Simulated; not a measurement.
# Ni2LaSi2, a composed functional: a self-consistent calculation at fixed positions

Program: an electronic-structure code (development build), plane waves with its own PAW datasets. The cell is strained, with displaced atoms. It was generated, and needn't be a real material.

## Input

Lengths are in Å, energies in eV and positions fractional. Keys for the starting density, mixing and convergence are left out.

```yaml
crystal:
  lattice:
    - [0.000646, 4.127377, 0.014769]
    - [4.147108, 0.000646, 0.016569]
    - [2.054296, 2.046558, -4.862732]
  atoms:
    - { symbol: Ni, position: [0.794673, 0.292607, 0.479656] }
    - { symbol: Ni, position: [0.267674, 0.751098, 0.521814] }
    - { symbol: La, position: [0.983417, 0.960259, 0.012791] }
    - { symbol: Si, position: [0.349305, 0.359921, 0.244916] }
    - { symbol: Si, position: [0.617956, 0.614583, 0.7764] }
kpoints:
  mp_grid: { grid: [5, 5, 4], shift: [0.5, 0.0, 0.5] }
magnetization:
  spin_polarized: false
scf:
  occupations: { method: fermi_dirac, width: 0.0144 }
  lower_state_search: "off"
hamiltonian:
  pseudopotentials: { kind: paw }
  xc: { exchange: r2scan, correlation: pbesol }
basis:
  ecutwfc: 500
```

## Result

- Free energy: -19259.9235 eV per cell, -3851.9847 eV per atom (its zero depends on the PAW datasets)
- Energy extrapolated to zero smearing: -19259.9226 eV per cell
- Valence electrons: 55
- k-points at the start of the run: 50
- Spin: not polarised

Electrons near each atom are the smooth valence density's integral over a sphere (radii in Å: Ni 1.38, La 1.40, Si 1.40). The spheres may overlap, only waves up to 11 Å⁻¹ are summed, and the values aren't ionic charges.

| Atom | Electrons |
|---|---|
| Ni 1 | 17.80 |
| Ni 2 | 17.73 |
| La 3 | 8.27 |
| Si 4 | 3.80 |
| Si 5 | 3.68 |

Long-wave Fourier components of the smooth valence density, as its integral over the cell times exp(-iG·r), in electrons:

| h k l | d, Å | Re | Im |
|---|---|---|---|
| 0 0 1 | 4.878 | -24.2 | -0.47 |
| 0 1 0 | 3.828 | -1.03 | 1.75 |
| 1 0 0 | 3.811 | 5.67 | -0.17 |
| 0 1 1 | 3.806 | 2.55 | 0.94 |
| 1 0 1 | 3.791 | 4.01 | -0.27 |
| 1 1 1 | 2.926 | -19.8 | 10.3 |
| 1 -1 0 | 2.925 | -21.2 | 1.11 |
| 0 1 -1 | 2.569 | 10.1 | 0.20 |
| 1 0 -1 | 2.563 | -1.68 | 1.74 |
| 0 1 2 | 2.549 | 6.84 | -0.27 |
| 1 0 2 | 2.546 | -0.99 | 0.76 |
| 1 1 0 | 2.521 | 25.4 | -7.05 |
| 1 -1 1 | 2.509 | 27.2 | -2.16 |
| 1 -1 -1 | 2.508 | 27.5 | -1.52 |

This state isn't known to be the ground state.
